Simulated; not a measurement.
# Ir4As8, PBE: a self-consistent calculation at fixed positions

Program: an electronic-structure code (development build), plane waves with its own PAW datasets. The cell is strained, with displaced atoms. It was generated, and needn't be a real material.

## Input

Lengths are in Å, energies in eV and positions fractional. Keys for the starting density, mixing and convergence are left out.

```yaml
crystal:
  lattice:
    - [6.058204, 0.032035, -0.061558]
    - [0.032124, 6.478177, -0.108053]
    - [-2.484746, -0.113575, 5.88809]
  atoms:
    - { symbol: Ir, position: [0.309278, 0.003616, 0.305271] }
    - { symbol: Ir, position: [0.729433, 0.475121, 0.210779] }
    - { symbol: Ir, position: [0.715905, 0.983649, 0.700038] }
    - { symbol: Ir, position: [0.268509, 0.485282, 0.792977] }
    - { symbol: As, position: [0.356605, 0.355157, 0.185891] }
    - { symbol: As, position: [0.652162, 0.851204, 0.340115] }
    - { symbol: As, position: [0.67482, 0.615125, 0.816679] }
    - { symbol: As, position: [0.331027, 0.119153, 0.675257] }
    - { symbol: As, position: [0.154406, 0.632204, 0.349619] }
    - { symbol: As, position: [0.850299, 0.142847, 0.130335] }
    - { symbol: As, position: [0.81667, 0.383575, 0.608816] }
    - { symbol: As, position: [0.183504, 0.895663, 0.889563] }
kpoints:
  mp_grid: { grid: [3, 3, 3], shift: [0.0, 0.5, 0.5] }
magnetization:
  spin_polarized: false
scf:
  occupations: { method: fermi_dirac }
  lower_state_search: "off"
hamiltonian:
  pseudopotentials: { kind: paw }
  xc: pbe
basis:
  ecutwfc: 420
```

## Result

- Free energy: -86592.9897 eV per cell, -7216.0825 eV per atom (its zero depends on the PAW datasets)
- Energy extrapolated to zero smearing: -86592.9767 eV per cell
- Valence electrons: 188
- k-points at the start of the run: 14
- Spin: not polarised

Electrons near each atom are the smooth valence density's integral over a sphere (radii in Å: Ir 1.40, As 1.40). The spheres may overlap, only waves up to 11 Å⁻¹ are summed, and the values aren't ionic charges.

| Atom | Electrons |
|---|---|
| Ir 1 | 16.31 |
| Ir 2 | 16.22 |
| Ir 3 | 16.10 |
| Ir 4 | 15.90 |
| As 5 | 14.33 |
| As 6 | 14.51 |
| As 7 | 14.16 |
| As 8 | 14.34 |
| As 9 | 13.95 |
| As 10 | 14.05 |
| As 11 | 14.18 |
| As 12 | 14.07 |

Long-wave Fourier components of the smooth valence density, as its integral over the cell times exp(-iG·r), in electrons:

| h k l | d, Å | Re | Im |
|---|---|---|---|
| 0 1 0 | 6.475 | -0.35 | -3.96 |
| 0 0 1 | 5.860 | -3.34 | -2.91 |
| 1 0 0 | 5.558 | -14.0 | 1.06 |
| 1 0 -1 | 5.195 | 4.07 | -4.83 |
| 0 1 -1 | 4.420 | -3.04 | -4.85 |
| 0 1 1 | 4.274 | -7.29 | -0.88 |
| 1 -1 0 | 4.225 | -2.62 | -7.52 |
| 1 1 0 | 4.209 | -5.27 | -7.34 |
| 1 1 -1 | 4.105 | 25.9 | 4.36 |
| 1 -1 -1 | 4.001 | 22.4 | -7.70 |
| 1 0 1 | 3.411 | 3.08 | -4.07 |
| 0 2 0 | 3.238 | 38.6 | 6.27 |
| 1 0 -2 | 3.163 | -10.4 | 4.29 |
| 1 -1 1 | 3.046 | 15.9 | 5.46 |

This state isn't known to be the ground state.
